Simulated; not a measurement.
# Cu2Sc2O4, PBE: a self-consistent calculation at fixed positions

Program: an electronic-structure code (development build), plane waves with its own PAW datasets. The cell matches entry 4000158 of the Crystallography Open Database, at 1.020 times its volume per atom.

## Input

Lengths are in Å, energies in eV and positions fractional. Keys for the starting density, mixing and convergence are left out.

```yaml
crystal:
  lattice:
    - [3.23695293, 0.0, 0.0]
    - [-1.61852679, 2.80337314, 0.0]
    - [0.0, 0.0, 11.48161155]
  atoms:
    - { symbol: Cu, position: [0.3333, 0.6667, 0.25], spin: 1, spin_axis: [0.45557, 0.85119, 0.26065] }
    - { symbol: Cu, position: [0.6666, 0.3333, 0.75], spin: 1, spin_axis: [0.06703, 0.55475, -0.82931] }
    - { symbol: Sc, position: [0.0, 0.0, 0.0] }
    - { symbol: Sc, position: [0.0, 0.0, 0.5] }
    - { symbol: O, position: [0.3333, 0.6667, 0.08943] }
    - { symbol: O, position: [0.6666, 0.3333, 0.58943] }
    - { symbol: O, position: [0.3333, 0.6667, 0.41057] }
    - { symbol: O, position: [0.6667, 0.3334, 0.91057] }
kpoints:
  mp_grid: { grid: [6, 6, 2], shift: [0.0, 0.0, 0.0] }
magnetization:
  noncollinear: true
  spin_orbit: false
scf:
  occupations: { method: fermi_dirac }
hamiltonian:
  pseudopotentials: { kind: paw }
  xc: pbe
basis:
  ecutwfc: 420
```

## Result

- Free energy: -19800.7705 eV per cell, -2475.0963 eV per atom (its zero depends on the PAW datasets)
- Energy extrapolated to zero smearing: -19800.7705 eV per cell
- Valence electrons: 84
- k-points at the start of the run: 40
- Spin: spinor wavefunctions, with every site's spin moment under 0.01 μB

Electrons near each atom are the smooth valence density's integral over a sphere (radii in Å: Cu 1.40, Sc 1.40, O 0.95). The spheres may overlap, only waves up to 11 Å⁻¹ are summed, and the values aren't ionic charges.

| Atom | Electrons |
|---|---|
| Cu 1 | 18.93 |
| Cu 2 | 18.93 |
| Sc 3 | 9.91 |
| Sc 4 | 9.91 |
| O 5 | 5.76 |
| O 6 | 5.76 |
| O 7 | 5.76 |
| O 8 | 5.76 |

Long-wave Fourier components of the smooth valence density, as its integral over the cell times exp(-iG·r), in electrons:

| h k l | d, Å | Re | Im |
|---|---|---|---|
| 0 0 2 | 5.741 | -7.09 | 0.00 |
| 0 0 4 | 2.870 | 29.9 | 0.00 |
| 0 1 0 | 2.803 | -10.8 | 0.00 |
| 1 -1 0 | 2.803 | -10.9 | -0.01 |
| 1 0 0 | 2.803 | -10.9 | -0.01 |
| 0 1 1 | 2.723 | 31.7 | 0.00 |
| 0 1 -1 | 2.723 | -31.8 | 0.00 |
| 1 -1 1 | 2.723 | 31.7 | 0.01 |
| 1 -1 -1 | 2.723 | -31.7 | -0.01 |
| 1 0 1 | 2.723 | -31.7 | -0.01 |
| 1 0 -1 | 2.723 | 31.7 | 0.01 |
| 0 1 2 | 2.519 | 20.6 | 0.00 |
| 0 1 -2 | 2.519 | 20.6 | 0.00 |
| 1 -1 2 | 2.519 | 20.6 | 0.00 |

This state isn't known to be the ground state.
